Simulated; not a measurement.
# Bi4S3, a composed functional: a self-consistent calculation at fixed positions

Program: an electronic-structure code (development build), plane waves with its own PAW datasets. The cell is strained, with displaced atoms. It was generated, and needn't be a real material.

## Input

Lengths are in Å, energies in eV and positions fractional. Keys for the starting density, mixing and convergence are left out.

```yaml
crystal:
  lattice:
    - [2.045613, 3.478592, 0.00349]
    - [-2.004609, 3.454918, -0.041057]
    - [0.126555, -2.379444, 12.646417]
  atoms:
    - { symbol: Bi, position: [0.148338, 0.121041, 0.421605] }
    - { symbol: Bi, position: [0.854245, 0.859017, 0.571656] }
    - { symbol: Bi, position: [0.283734, 0.252937, 0.860987] }
    - { symbol: Bi, position: [0.713799, 0.682477, 0.12791] }
    - { symbol: S, position: [0.004481, 0.002093, 0.998516] }
    - { symbol: S, position: [0.429443, 0.422352, 0.267817] }
    - { symbol: S, position: [0.577852, 0.579556, 0.719412] }
kpoints:
  mp_grid: { grid: [5, 5, 2], shift: [0.0, 0.5, 0.5] }
magnetization:
  spin_polarized: false
scf:
  occupations: { method: fermi_dirac }
  lower_state_search: "off"
hamiltonian:
  pseudopotentials: { kind: paw }
  xc: { exchange: { pbe: 0.17, b88: 0.83 }, correlation: pbe }
basis:
  ecutwfc: 420
```

## Result

- Free energy: -52449.1549 eV per cell, -7492.7364 eV per atom (its zero depends on the PAW datasets)
- Energy extrapolated to zero smearing: -52449.1185 eV per cell
- Valence electrons: 78
- k-points at the start of the run: 25
- Spin: not polarised

Electrons near each atom are the smooth valence density's integral over a sphere (radii in Å: Bi 1.40, S 1.32). The spheres may overlap, only waves up to 11 Å⁻¹ are summed, and the values aren't ionic charges.

| Atom | Electrons |
|---|---|
| Bi 1 | 12.85 |
| Bi 2 | 12.86 |
| Bi 3 | 12.66 |
| Bi 4 | 12.67 |
| S 5 | 5.31 |
| S 6 | 5.18 |
| S 7 | 5.19 |

Long-wave Fourier components of the smooth valence density, as its integral over the cell times exp(-iG·r), in electrons:

| h k l | d, Å | Re | Im |
|---|---|---|---|
| 0 0 1 | 12.631 | -2.48 | 0.11 |
| 0 0 2 | 6.316 | 7.68 | -0.22 |
| 0 0 3 | 4.210 | -12.7 | -1.44 |
| 1 0 0 | 3.504 | 4.51 | -0.08 |
| 0 1 0 | 3.456 | 5.96 | -0.03 |
| 1 1 -1 | 3.455 | 3.31 | -0.30 |
| 1 0 -1 | 3.447 | -11.8 | 0.16 |
| 0 1 -1 | 3.436 | -13.2 | -3.04 |
| 1 1 0 | 3.403 | -12.0 | -3.72 |
| 1 0 1 | 3.310 | -4.48 | 0.13 |
| 1 1 -2 | 3.267 | -5.48 | 1.06 |
| 0 1 1 | 3.240 | -5.46 | 0.87 |
| 0 1 -2 | 3.191 | -12.0 | -2.59 |
| 1 0 -2 | 3.172 | -13.6 | 0.66 |

This state isn't known to be the ground state.
